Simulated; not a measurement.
# Co4Sm2H4, PBE +U: a self-consistent calculation at fixed positions

Program: an electronic-structure code (development build), plane waves with its own PAW datasets. The cell is a known structure type with other elements put in, at an estimated volume. It was generated, and needn't be a real material.

## Input

Lengths are in Å, energies in eV and positions fractional. Keys for the starting density, mixing and convergence are left out.

```yaml
crystal:
  lattice:
    - [3.58711422, 3.58711422, 0.0]
    - [-3.58711422, 3.58711422, 0.0]
    - [1.79355761, 1.79355761, -4.84758787]
  atoms:
    - { symbol: Co, position: [0.0, 0.75, 0.5] }
    - { symbol: Co, position: [0.5, 0.25, 0.5] }
    - { symbol: Co, position: [0.0, 0.25, 0.5] }
    - { symbol: Co, position: [0.5, 0.75, 0.5] }
    - { symbol: Sm, position: [0.0, 0.0, 0.0] }
    - { symbol: Sm, position: [0.5, 0.5, 0.0] }
    - { symbol: H, position: [0.375, 0.0, 0.25] }
    - { symbol: H, position: [0.875, 0.5, 0.25] }
    - { symbol: H, position: [0.125, 0.5, 0.75] }
    - { symbol: H, position: [0.625, 0.0, 0.75] }
kpoints:
  mp_grid: { grid: [4, 4, 4], shift: [0.0, 0.0, 0.5] }
magnetization:
  spin_polarized: true
scf:
  occupations: { method: methfessel_paxton, width: 0.0126 }
hamiltonian:
  pseudopotentials: { kind: paw }
  xc: pbe
  hubbard:
    projectors: all-electron-ortho-atomic
    sites:
      - { species: Co, l: d, u_eff: 6.88 }
      - { species: Sm, l: f, u_eff: 4.34 }
basis:
  ecutwfc: 420
```

## Result

- Free energy: -37042.5901 eV per cell, -3704.2590 eV per atom (its zero depends on the PAW datasets)
- Energy extrapolated to zero smearing: -37042.5901 eV per cell
- Valence electrons: 104
- k-points at the start of the run: 32 (the crystal's symmetry wasn't imposed)
- Spin: collinear
- Total spin moment of the cell: about -4.9 μB

Electrons near each atom are the smooth valence density's integral over a sphere (radii in Å: Co 1.39, Sm 1.40, H 0.66). The spheres may overlap, only waves up to 11 Å⁻¹ are summed, and the values aren't ionic charges. The spin moments are the program's own, from other spheres that don't overlap.

| Atom | Electrons | Spin moment, μB |
|---|---|---|
| Co 1 | 16.50 | 1.78 |
| Co 2 | 16.50 | 1.78 |
| Co 3 | 16.50 | 1.78 |
| Co 4 | 16.50 | 1.78 |
| Sm 5 | 13.92 | -5.82 |
| Sm 6 | 13.92 | -5.83 |
| H 7 | 0.57 | 0.00 |
| H 8 | 0.57 | 0.00 |
| H 9 | 0.57 | 0.00 |
| H 10 | 0.57 | 0.00 |

Long-wave Fourier components of the smooth valence density, as its integral over the cell times exp(-iG·r), in electrons:

| h k l | d, Å | Re | Im |
|---|---|---|---|
| 0 0 1 | 4.848 | -35.3 | 0.00 |
| 1 -1 1 | 3.364 | 17.5 | 0.00 |
| 1 1 1 | 3.364 | 17.5 | 0.00 |
| 1 -1 0 | 3.364 | 17.5 | 0.00 |
| 1 1 0 | 3.364 | 17.5 | 0.00 |
| 0 2 0 | 2.537 | -28.7 | 0.00 |
| 2 0 1 | 2.537 | -28.7 | 0.00 |
| 0 0 2 | 2.424 | 56.2 | 0.00 |
| 1 1 2 | 2.401 | 15.2 | 0.00 |
| 1 -1 2 | 2.401 | 15.2 | 0.00 |
| 1 -1 -1 | 2.401 | 15.2 | 0.00 |
| 1 1 -1 | 2.401 | 15.2 | 0.00 |
| 2 -1 1 | 2.269 | -0.03 | 0.00 |
| 2 0 2 | 2.247 | 54.9 | 0.00 |

This state isn't known to be the ground state. An open f shell has many self-consistent states, and a run often ends in a higher one.
